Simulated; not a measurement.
# FeF6Rb2Na, PBE: a self-consistent calculation at fixed positions

Program: an electronic-structure code (development build), plane waves with its own PAW datasets. The cell matches entry 1518172 of the Crystallography Open Database, at 0.990 times its volume per atom.

## Input

Lengths are in Å, energies in eV and positions fractional. Keys for the starting density, mixing and convergence are left out.

```yaml
crystal:
  lattice:
    - [0.0, 4.217194, 4.217194]
    - [4.217194, 0.0, 4.217194]
    - [4.217194, 4.217194, 0.0]
  atoms:
    - { symbol: Fe, position: [0.0, 0.0, 0.0] }
    - { symbol: F, position: [0.7716, 0.2284, 0.2284] }
    - { symbol: F, position: [0.2284, 0.7716, 0.2284] }
    - { symbol: F, position: [0.2284, 0.7716, 0.7716] }
    - { symbol: F, position: [0.7716, 0.2284, 0.7716] }
    - { symbol: F, position: [0.2284, 0.2284, 0.7716] }
    - { symbol: F, position: [0.7716, 0.7716, 0.2284] }
    - { symbol: Rb, position: [0.25, 0.25, 0.25] }
    - { symbol: Rb, position: [0.75, 0.75, 0.75] }
    - { symbol: Na, position: [0.5, 0.5, 0.5] }
kpoints:
  mp_grid: { grid: [4, 4, 4], shift: [0.0, 0.0, 0.0] }
magnetization:
  spin_polarized: false
scf:
  occupations: { method: fermi_dirac }
  lower_state_search: "off"
hamiltonian:
  pseudopotentials: { kind: paw }
  xc: pbe
basis:
  ecutwfc: 420
```

## Result

- Free energy: -17360.1375 eV per cell, -1736.0137 eV per atom (its zero depends on the PAW datasets)
- Energy extrapolated to zero smearing: -17360.0040 eV per cell
- Valence electrons: 85
- k-points at the start of the run: 8
- Spin: not polarised

Electrons near each atom are the smooth valence density's integral over a sphere (radii in Å: Fe 1.40, F 0.96, Rb 1.40, Na 1.40). The spheres may overlap, only waves up to 11 Å⁻¹ are summed, and the values aren't ionic charges.

| Atom | Electrons |
|---|---|
| Fe 1 | 16.39 |
| F 2 | 6.70 |
| F 3 | 6.70 |
| F 4 | 6.70 |
| F 5 | 6.70 |
| F 6 | 6.70 |
| F 7 | 6.70 |
| Rb 8 | 7.47 |
| Rb 9 | 7.47 |
| Na 10 | 8.41 |

Long-wave Fourier components of the smooth valence density, as its integral over the cell times exp(-iG·r), in electrons:

| h k l | d, Å | Re | Im |
|---|---|---|---|
| 0 0 1 | 4.870 | 11.1 | 0.00 |
| 0 1 0 | 4.870 | 11.1 | 0.00 |
| 1 0 0 | 4.870 | 11.1 | 0.00 |
| 1 1 1 | 4.870 | 11.1 | 0.00 |
| 0 1 1 | 4.217 | 21.8 | 0.00 |
| 1 0 1 | 4.217 | 21.8 | 0.00 |
| 1 1 0 | 4.217 | 21.8 | 0.00 |
| 1 2 1 | 2.982 | 15.9 | 0.00 |
| 2 1 1 | 2.982 | 15.9 | 0.00 |
| 0 1 -1 | 2.982 | 15.9 | 0.00 |
| 1 0 -1 | 2.982 | 15.9 | 0.00 |
| 1 1 2 | 2.982 | 15.9 | 0.00 |
| 1 -1 0 | 2.982 | 15.9 | 0.00 |
| 0 1 2 | 2.543 | 2.73 | 0.00 |

This state isn't known to be the ground state.
